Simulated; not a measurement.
# BiRu, PBE: a self-consistent calculation at fixed positions

Program: an electronic-structure code (development build), plane waves with its own PAW datasets. The cell is a known structure type with other elements put in, then strained and with its atoms displaced. It was generated, and needn't be a real material.

## Input

Lengths are in Å, energies in eV and positions fractional. Keys for the starting density, mixing and convergence are left out.

```yaml
crystal:
  lattice:
    - [3.454933, 0.050024, -0.010662]
    - [0.050024, 3.482057, 0.050704]
    - [-0.011321, 0.053839, 3.735561]
  atoms:
    - { symbol: Bi, position: [0.513821, 0.514459, 0.514429] }
    - { symbol: Ru, position: [0.035786, 0.035207, 0.980161] }
kpoints:
  mp_grid: { grid: [5, 5, 5], shift: [0.5, 0.0, 0.0] }
magnetization:
  spin_polarized: false
scf:
  occupations: { method: fermi_dirac }
  lower_state_search: "off"
hamiltonian:
  pseudopotentials: { kind: paw }
  xc: pbe
basis:
  ecutwfc: 420
```

## Result

- Free energy: -18273.9312 eV per cell, -9136.9656 eV per atom (its zero depends on the PAW datasets)
- Energy extrapolated to zero smearing: -18273.8867 eV per cell
- Valence electrons: 31
- k-points at the start of the run: 63
- Spin: not polarised

Electrons near each atom are the smooth valence density's integral over a sphere (radii in Å: Bi 1.40, Ru 1.40). The spheres may overlap, only waves up to 11 Å⁻¹ are summed, and the values aren't ionic charges.

| Atom | Electrons |
|---|---|
| Bi 1 | 12.79 |
| Ru 2 | 14.81 |

Long-wave Fourier components of the smooth valence density, as its integral over the cell times exp(-iG·r), in electrons:

| h k l | d, Å | Re | Im |
|---|---|---|---|
| 0 0 1 | 3.734 | 1.76 | 2.31 |
| 0 1 0 | 3.480 | 1.59 | -1.58 |
| 1 0 0 | 3.454 | 1.57 | -1.64 |
| 0 1 1 | 2.584 | 14.7 | -1.97 |
| 1 0 -1 | 2.544 | 14.0 | -2.78 |
| 1 0 1 | 2.527 | 14.3 | -1.91 |
| 0 1 -1 | 2.510 | 13.8 | -2.73 |
| 1 1 0 | 2.488 | 13.3 | -4.54 |
| 1 -1 0 | 2.417 | 13.6 | 0.00 |
| 1 1 1 | 2.086 | 1.31 | -0.70 |
| 1 1 -1 | 2.055 | 0.50 | -2.87 |
| 1 -1 -1 | 2.052 | 1.41 | -1.20 |
| 1 -1 1 | 2.006 | 1.39 | 1.08 |
| 0 0 2 | 1.867 | 8.70 | 0.58 |

This state isn't known to be the ground state.
